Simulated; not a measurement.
# Ta4Ni2H10, PBE: a self-consistent calculation at fixed positions

Program: an electronic-structure code (development build), plane waves with its own PAW datasets. The cell is disordered. It was generated, and needn't be a real material.

## Input

Lengths are in Å, energies in eV and positions fractional. Keys for the starting density, mixing and convergence are left out.

```yaml
crystal:
  lattice:
    - [4.676788, -0.189563, -0.613841]
    - [-0.512492, 5.515022, 0.527151]
    - [-0.516327, 0.161473, 5.674103]
  atoms:
    - { symbol: Ta, position: [0.158407, 0.588351, 0.449597] }
    - { symbol: Ta, position: [0.337147, 0.28229, 0.132486] }
    - { symbol: Ta, position: [0.859014, 0.036273, 0.374096] }
    - { symbol: Ta, position: [0.02293, 0.851612, 0.893482] }
    - { symbol: Ni, position: [0.493517, 0.201662, 0.611253] }
    - { symbol: Ni, position: [0.80177, 0.386201, 0.941271] }
    - { symbol: H, position: [0.712155, 0.778223, 0.125744] }
    - { symbol: H, position: [0.44018, 0.644547, 0.000491] }
    - { symbol: H, position: [0.240016, 0.930105, 0.605976] }
    - { symbol: H, position: [0.617789, 0.906879, 0.670671] }
    - { symbol: H, position: [0.535819, 0.753531, 0.25917] }
    - { symbol: H, position: [0.319123, 0.933064, 0.313897] }
    - { symbol: H, position: [0.997447, 0.356634, 0.717657] }
    - { symbol: H, position: [0.132811, 0.233638, 0.641016] }
    - { symbol: H, position: [0.675389, 0.705706, 0.540876] }
    - { symbol: H, position: [0.226295, 0.54789, 0.826229] }
kpoints:
  mp_grid: { grid: [4, 4, 3], shift: [0.0, 0.5, 0.0] }
magnetization:
  spin_polarized: false
scf:
  occupations: { method: fermi_dirac }
  lower_state_search: "off"
hamiltonian:
  pseudopotentials: { kind: paw }
  xc: pbe
basis:
  ecutwfc: 420
```

## Result

- Free energy: -51559.1532 eV per cell, -3222.4471 eV per atom (its zero depends on the PAW datasets)
- Energy extrapolated to zero smearing: -51559.0250 eV per cell
- Valence electrons: 98
- k-points at the start of the run: 24
- Spin: not polarised

Electrons near each atom are the smooth valence density's integral over a sphere (radii in Å: Ta 1.40, Ni 1.38, H 0.66). The spheres may overlap, only waves up to 11 Å⁻¹ are summed, and the values aren't ionic charges.

| Atom | Electrons |
|---|---|
| Ta 1 | 11.03 |
| Ta 2 | 11.19 |
| Ta 3 | 11.18 |
| Ta 4 | 11.01 |
| Ni 5 | 17.80 |
| Ni 6 | 17.71 |
| H 7 | 0.64 |
| H 8 | 0.61 |
| H 9 | 0.68 |
| H 10 | 0.64 |
| H 11 | 0.60 |
| H 12 | 0.62 |
| H 13 | 0.65 |
| H 14 | 0.67 |
| H 15 | 0.57 |
| H 16 | 0.64 |

Long-wave Fourier components of the smooth valence density, as its integral over the cell times exp(-iG·r), in electrons:

| h k l | d, Å | Re | Im |
|---|---|---|---|
| 0 0 1 | 5.530 | -0.41 | 6.08 |
| 0 1 0 | 5.477 | -1.66 | -22.1 |
| 1 0 0 | 4.572 | 3.22 | 3.40 |
| 0 1 1 | 4.108 | -7.83 | -2.22 |
| 1 0 -1 | 3.944 | 17.0 | 13.4 |
| 1 -1 0 | 3.734 | -8.33 | -18.0 |
| 0 1 -1 | 3.706 | -16.1 | 0.57 |
| 1 -1 -1 | 3.506 | -15.6 | 0.81 |
| 1 1 0 | 3.322 | 4.11 | 19.1 |
| 1 0 1 | 3.215 | 5.28 | 6.80 |
| 1 1 -1 | 2.964 | 5.24 | -23.6 |
| 1 -1 1 | 2.801 | 17.3 | -16.6 |
| 0 0 2 | 2.765 | 16.3 | 3.21 |
| 1 1 1 | 2.744 | 6.73 | -20.5 |

This state isn't known to be the ground state.
